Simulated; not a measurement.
# YbCo3O, PBE: a self-consistent calculation at fixed positions

Program: an electronic-structure code (development build), plane waves with its own PAW datasets. The cell is a known structure type with other elements put in, then strained and with its atoms displaced. It was generated, and needn't be a real material.

## Input

Lengths are in Å, energies in eV and positions fractional. Keys for the starting density, mixing and convergence are left out.

```yaml
crystal:
  lattice:
    - [3.784839, -0.045388, 0.03251]
    - [-0.045388, 3.725975, 0.012782]
    - [0.03251, 0.012782, 3.724024]
  atoms:
    - { symbol: Yb, position: [0.015389, 0.994392, 0.984617] }
    - { symbol: Co, position: [0.007575, 0.500274, 0.485286] }
    - { symbol: Co, position: [0.495965, 0.99643, 0.49097] }
    - { symbol: Co, position: [0.49629, 0.481652, 0.006075] }
    - { symbol: O, position: [0.514823, 0.488665, 0.492186] }
kpoints:
  mp_grid: { grid: [5, 5, 5], shift: [0.0, 0.0, 0.0] }
magnetization:
  spin_polarized: false
scf:
  occupations: { method: fermi_dirac }
  lower_state_search: "off"
hamiltonian:
  pseudopotentials: { kind: paw }
  xc: pbe
basis:
  ecutwfc: 420
```

## Result

- Free energy: -29737.7490 eV per cell, -5947.5498 eV per atom (its zero depends on the PAW datasets)
- Energy extrapolated to zero smearing: -29737.5703 eV per cell
- Valence electrons: 81
- k-points at the start of the run: 63
- Spin: not polarised

Electrons near each atom are the smooth valence density's integral over a sphere (radii in Å: Yb 1.40, Co 1.39, O 0.95). The spheres may overlap, only waves up to 11 Å⁻¹ are summed, and the values aren't ionic charges.

| Atom | Electrons |
|---|---|
| Yb 1 | 22.68 |
| Co 2 | 17.55 |
| Co 3 | 17.65 |
| Co 4 | 17.67 |
| O 5 | 5.91 |

Long-wave Fourier components of the smooth valence density, as its integral over the cell times exp(-iG·r), in electrons:

| h k l | d, Å | Re | Im |
|---|---|---|---|
| 1 0 0 | 3.784 | -0.16 | -2.72 |
| 0 1 0 | 3.725 | -0.02 | -0.95 |
| 0 0 1 | 3.724 | -0.12 | -1.06 |
| 1 -1 0 | 2.687 | 7.04 | -3.26 |
| 1 0 1 | 2.677 | 7.21 | 0.44 |
| 0 1 1 | 2.643 | 7.01 | 1.68 |
| 1 0 -1 | 2.631 | 6.93 | -2.91 |
| 0 1 -1 | 2.624 | 7.17 | -3.35 |
| 1 1 0 | 2.623 | 6.98 | 0.63 |
| 1 -1 1 | 2.187 | 40.5 | -0.30 |
| 1 -1 -1 | 2.172 | 39.9 | -4.70 |
| 1 1 1 | 2.162 | 40.1 | 2.90 |
| 1 1 -1 | 2.127 | 39.2 | -1.47 |
| 2 0 0 | 1.892 | 41.0 | -2.64 |

This state isn't known to be the ground state.
